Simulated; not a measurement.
# CrF6K2Na, r2SCAN: a self-consistent calculation at fixed positions

Program: an electronic-structure code (development build), plane waves with its own PAW datasets. The cell is strained, with displaced atoms. It was generated, and needn't be a real material.

## Input

Lengths are in Å, energies in eV and positions fractional. Keys for the starting density, mixing and convergence are left out.

```yaml
crystal:
  lattice:
    - [-0.073064, 4.06518, 4.197532]
    - [4.1816, -0.201076, 4.325543]
    - [4.122212, 4.133804, -0.141689]
  atoms:
    - { symbol: Cr, position: [0.010652, 0.02006, 0.981103] }
    - { symbol: F, position: [0.778253, 0.22037, 0.227456] }
    - { symbol: F, position: [0.194289, 0.765883, 0.242923] }
    - { symbol: F, position: [0.180552, 0.757102, 0.784046] }
    - { symbol: F, position: [0.767229, 0.217898, 0.80079] }
    - { symbol: F, position: [0.183556, 0.245488, 0.789929] }
    - { symbol: F, position: [0.753174, 0.747217, 0.257606] }
    - { symbol: K, position: [0.279438, 0.249855, 0.239158] }
    - { symbol: K, position: [0.750055, 0.760483, 0.721988] }
    - { symbol: Na, position: [0.528919, 0.486033, 0.506274] }
kpoints:
  mp_grid: { grid: [4, 4, 4], shift: [0.0, 0.0, 0.0] }
magnetization:
  spin_polarized: false
scf:
  occupations: { method: gaussian, width: 0.038 }
  lower_state_search: "off"
hamiltonian:
  pseudopotentials: { kind: paw }
  xc: r2scan
basis:
  ecutwfc: 500
```

## Result

- Free energy: -12824.5290 eV per cell, -1282.4529 eV per atom (its zero depends on the PAW datasets)
- Energy extrapolated to zero smearing: -12824.5163 eV per cell
- Valence electrons: 83
- k-points at the start of the run: 36
- Spin: not polarised

Electrons near each atom are the smooth valence density's integral over a sphere (radii in Å: Cr 1.40, F 0.96, K 1.40, Na 1.40). The spheres may overlap, only waves up to 11 Å⁻¹ are summed, and the values aren't ionic charges.

| Atom | Electrons |
|---|---|
| Cr 1 | 14.76 |
| F 2 | 6.76 |
| F 3 | 6.74 |
| F 4 | 6.74 |
| F 5 | 6.79 |
| F 6 | 6.80 |
| F 7 | 6.72 |
| K 8 | 7.80 |
| K 9 | 7.81 |
| Na 10 | 8.42 |

Long-wave Fourier components of the smooth valence density, as its integral over the cell times exp(-iG·r), in electrons:

| h k l | d, Å | Re | Im |
|---|---|---|---|
| 0 1 0 | 5.043 | 7.74 | -1.74 |
| 0 0 1 | 4.946 | 8.93 | 0.82 |
| 1 0 0 | 4.848 | 12.2 | 2.25 |
| 1 1 1 | 4.734 | 9.96 | 0.47 |
| 1 1 0 | 4.326 | 18.0 | 0.72 |
| 1 0 1 | 4.192 | 19.0 | 0.52 |
| 0 1 1 | 4.187 | 18.4 | -3.96 |
| 0 1 -1 | 3.110 | 15.8 | -5.80 |
| 1 0 -1 | 3.016 | 16.7 | -7.25 |
| 1 -1 0 | 3.011 | 15.9 | -1.27 |
| 1 2 1 | 3.001 | 15.0 | -5.22 |
| 2 1 1 | 2.920 | 15.3 | -5.54 |
| 1 1 2 | 2.917 | 15.6 | -0.79 |
| 1 2 0 | 2.645 | -0.25 | -3.35 |

This state isn't known to be the ground state.
